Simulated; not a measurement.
# K2OsO2Cl4, a composed functional: a self-consistent calculation at fixed positions

Program: an electronic-structure code (development build), plane waves with its own PAW datasets. The cell matches entry 2310430 of the Crystallography Open Database, at 1.021 times its volume per atom.

## Input

Lengths are in Å, energies in eV and positions fractional. Keys for the starting density, mixing and convergence are left out.

```yaml
crystal:
  lattice:
    - [-3.519929, 3.519929, 4.406582]
    - [3.519929, -3.519929, 4.406582]
    - [3.519929, 3.519929, -4.406582]
  atoms:
    - { symbol: K, position: [0.75, 0.25, 0.5] }
    - { symbol: K, position: [0.25, 0.75, 0.5] }
    - { symbol: Os, position: [0.0, 0.0, 0.0] }
    - { symbol: O, position: [0.1999, 0.1999, 0.0] }
    - { symbol: O, position: [0.8001, 0.8001, 0.0] }
    - { symbol: Cl, position: [0.2406, 0.2406, 0.4812] }
    - { symbol: Cl, position: [0.2406, 0.7594, 0.0] }
    - { symbol: Cl, position: [0.7594, 0.7594, 0.5188] }
    - { symbol: Cl, position: [0.7594, 0.2406, 0.0] }
kpoints:
  mp_grid: { grid: [2, 2, 2], shift: [0, 0, 0] }
magnetization:
  spin_polarized: false
scf:
  occupations: { method: fermi_dirac }
hamiltonian:
  pseudopotentials: { kind: paw }
  xc: { exchange: pbesol, correlation: pbesol, exx: { coeff: 0.243 } }
basis:
  ecutwfc: 420
```

## Result

The hybrid ran on the mesh above. Its free energy and density were then corrected to a 3×3×4 mesh, by adding the change that a PBEsol run showed between the two meshes.

- Free energy: -19731.2443 eV per cell, -2192.3605 eV per atom (its zero depends on the PAW datasets)
- Valence electrons: 74
- k-points at the start of the run: 4
- Spin: not polarised

Electrons near each atom are the smooth valence density's integral over a sphere (radii in Å: K 1.40, Os 1.40, O 0.95, Cl 1.28). The spheres may overlap, only waves up to 11 Å⁻¹ are summed, and the values aren't ionic charges.

| Atom | Electrons |
|---|---|
| K 1 | 7.79 |
| K 2 | 7.79 |
| Os 3 | 15.68 |
| O 4 | 5.65 |
| O 5 | 5.65 |
| Cl 6 | 6.25 |
| Cl 7 | 6.25 |
| Cl 8 | 6.25 |
| Cl 9 | 6.25 |

Long-wave Fourier components of the smooth valence density, as its integral over the cell times exp(-iG·r), in electrons:

| h k l | d, Å | Re | Im |
|---|---|---|---|
| 0 1 -1 | 5.500 | 17.8 | 0.00 |
| 1 0 0 | 5.500 | 17.8 | 0.00 |
| 1 0 -1 | 5.500 | 17.8 | 0.00 |
| 0 1 0 | 5.500 | 17.8 | 0.00 |
| 1 -1 0 | 4.978 | 9.55 | 0.00 |
| 0 0 1 | 4.978 | 9.55 | 0.00 |
| 1 1 -1 | 4.407 | 10.7 | 0.00 |
| 1 -1 1 | 3.520 | 14.3 | 0.00 |
| 1 -1 -1 | 3.520 | 14.3 | 0.00 |
| 2 0 -1 | 3.300 | 12.9 | 0.00 |
| 0 2 -1 | 3.300 | 12.9 | 0.00 |
| 1 1 0 | 3.300 | 12.9 | 0.00 |
| 1 1 -2 | 3.300 | 12.9 | 0.00 |
| 0 1 -2 | 2.965 | 10.5 | 0.00 |

This state isn't known to be the ground state.
